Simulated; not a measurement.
# Pd2Ge2La, r2SCAN: a self-consistent calculation at fixed positions

Program: an electronic-structure code (development build), plane waves with its own PAW datasets. The cell is a known structure type with other elements put in, then strained and with its atoms displaced. It was generated, and needn't be a real material.

## Input

Lengths are in Å, energies in eV and positions fractional. Keys for the starting density, mixing and convergence are left out.

```yaml
crystal:
  lattice:
    - [-0.003115, 4.392048, 0.006015]
    - [4.381343, -0.003115, -0.002596]
    - [2.192116, 2.187508, -5.079455]
  atoms:
    - { symbol: Pd, position: [0.766546, 0.266686, 0.525782] }
    - { symbol: Pd, position: [0.295802, 0.821334, 0.468833] }
    - { symbol: Ge, position: [0.419618, 0.371299, 0.193093] }
    - { symbol: Ge, position: [0.628752, 0.656696, 0.768943] }
    - { symbol: La, position: [0.982726, 0.004111, 0.997019] }
kpoints:
  mp_grid: { grid: [5, 5, 4], shift: [0.0, 0.0, 0.0] }
magnetization:
  spin_polarized: false
scf:
  occupations: { method: fermi_dirac, width: 0.0113 }
  lower_state_search: "off"
hamiltonian:
  pseudopotentials: { kind: paw }
  xc: r2scan
basis:
  ecutwfc: 500
```

## Result

- Free energy: -28845.3009 eV per cell, -5769.0602 eV per atom (its zero depends on the PAW datasets)
- Energy extrapolated to zero smearing: -28845.3000 eV per cell
- Valence electrons: 75
- k-points at the start of the run: 51
- Spin: not polarised

Electrons near each atom are the smooth valence density's integral over a sphere (radii in Å: Pd 1.40, Ge 1.40, La 1.40). The spheres may overlap, only waves up to 11 Å⁻¹ are summed, and the values aren't ionic charges.

| Atom | Electrons |
|---|---|
| Pd 1 | 17.34 |
| Pd 2 | 17.41 |
| Ge 3 | 13.43 |
| Ge 4 | 13.39 |
| La 5 | 8.18 |

Long-wave Fourier components of the smooth valence density, as its integral over the cell times exp(-iG·r), in electrons:

| h k l | d, Å | Re | Im |
|---|---|---|---|
| 0 0 1 | 5.081 | -17.2 | 0.30 |
| 1 0 0 | 4.036 | -14.1 | 3.86 |
| 1 0 1 | 4.028 | -14.0 | 1.79 |
| 0 1 1 | 4.025 | -14.1 | -0.71 |
| 0 1 0 | 4.022 | -3.32 | -0.25 |
| 1 -1 0 | 3.104 | -0.58 | -2.61 |
| 1 1 1 | 3.100 | 1.80 | 8.65 |
| 1 0 -1 | 2.686 | 15.8 | -2.88 |
| 0 1 2 | 2.681 | 2.79 | 1.51 |
| 1 0 2 | 2.679 | 16.3 | 0.20 |
| 0 1 -1 | 2.678 | 6.96 | -0.28 |
| 1 -1 -1 | 2.652 | 32.0 | 0.17 |
| 1 1 0 | 2.647 | 21.4 | -9.04 |
| 1 -1 1 | 2.646 | 23.2 | 2.46 |

This state isn't known to be the ground state.
